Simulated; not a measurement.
# RbYbS2, a composed functional: a self-consistent calculation at fixed positions

Program: an electronic-structure code (development build), plane waves with its own PAW datasets. The cell is a known structure type with other elements put in, at an estimated volume. It was generated, and needn't be a real material.

## Input

Lengths are in Å, energies in eV and positions fractional. Keys for the starting density, mixing and convergence are left out.

```yaml
crystal:
  lattice:
    - [2.071635, 3.588173, 0.0]
    - [-2.071635, 3.588173, 0.0]
    - [0.0, -2.392116, 7.34184]
  atoms:
    - { symbol: Rb, position: [0.0, 0.0, 0.0] }
    - { symbol: Yb, position: [0.5, 0.5, 0.5], spin: 1.0 }
    - { symbol: S, position: [0.2352, 0.2352, 0.7056] }
    - { symbol: S, position: [0.7648, 0.7648, 0.2944] }
kpoints:
  mp_grid: { grid: [5, 5, 3], shift: [0, 0, 0] }
magnetization:
  spin_polarized: true
scf:
  occupations: { method: fermi_dirac }
hamiltonian:
  pseudopotentials: { kind: paw }
  xc:
    exchange: pbe
    correlation: pbe
    exx: { coeff: 0.373, omega: 0.135 }
basis:
  ecutwfc: 420
```

## Result

- Free energy: -18877.9946 eV per cell, -4719.4987 eV per atom (its zero depends on the PAW datasets)
- Energy extrapolated to zero smearing: -18877.9946 eV per cell
- Valence electrons: 45
- k-points at the start of the run: 24
- Spin: collinear
- Total spin moment of the cell: about 1.0 μB

Electrons near each atom are the smooth valence density's integral over a sphere (radii in Å: Rb 1.40, Yb 1.40, S 1.32). The spheres may overlap, only waves up to 11 Å⁻¹ are summed, and the values aren't ionic charges. The spin moments are the program's own, from other spheres that don't overlap.

| Atom | Electrons | Spin moment, μB |
|---|---|---|
| Rb 1 | 7.50 | 0.00 |
| Yb 2 | 21.63 | 1.00 |
| S 3 | 5.39 | 0.00 |
| S 4 | 5.39 | 0.00 |

Long-wave Fourier components of the smooth valence density, as the integral over the cell of the density times exp(-iG·r), in electrons:

| h k l | d, Å | Re | Im |
|---|---|---|---|
| 0 0 1 | 7.342 | -17.3 | 0.00 |
| 0 0 2 | 3.671 | 17.0 | 0.00 |
| 1 1 -1 | 3.542 | -11.9 | 0.00 |
| 0 1 0 | 3.542 | -11.9 | 0.00 |
| 1 0 0 | 3.542 | -11.9 | 0.00 |
| 0 1 -1 | 3.412 | 15.7 | 0.00 |
| 1 1 0 | 3.412 | 15.7 | 0.00 |
| 1 0 -1 | 3.412 | 15.7 | 0.00 |
| 0 1 1 | 3.006 | 25.5 | 0.00 |
| 1 1 -2 | 3.006 | 25.5 | 0.00 |
| 1 0 1 | 3.006 | 25.5 | 0.00 |
| 0 1 -2 | 2.782 | -9.59 | 0.00 |
| 1 1 1 | 2.782 | -9.59 | 0.00 |
| 1 0 -2 | 2.782 | -9.59 | 0.00 |

This state isn't known to be the ground state.
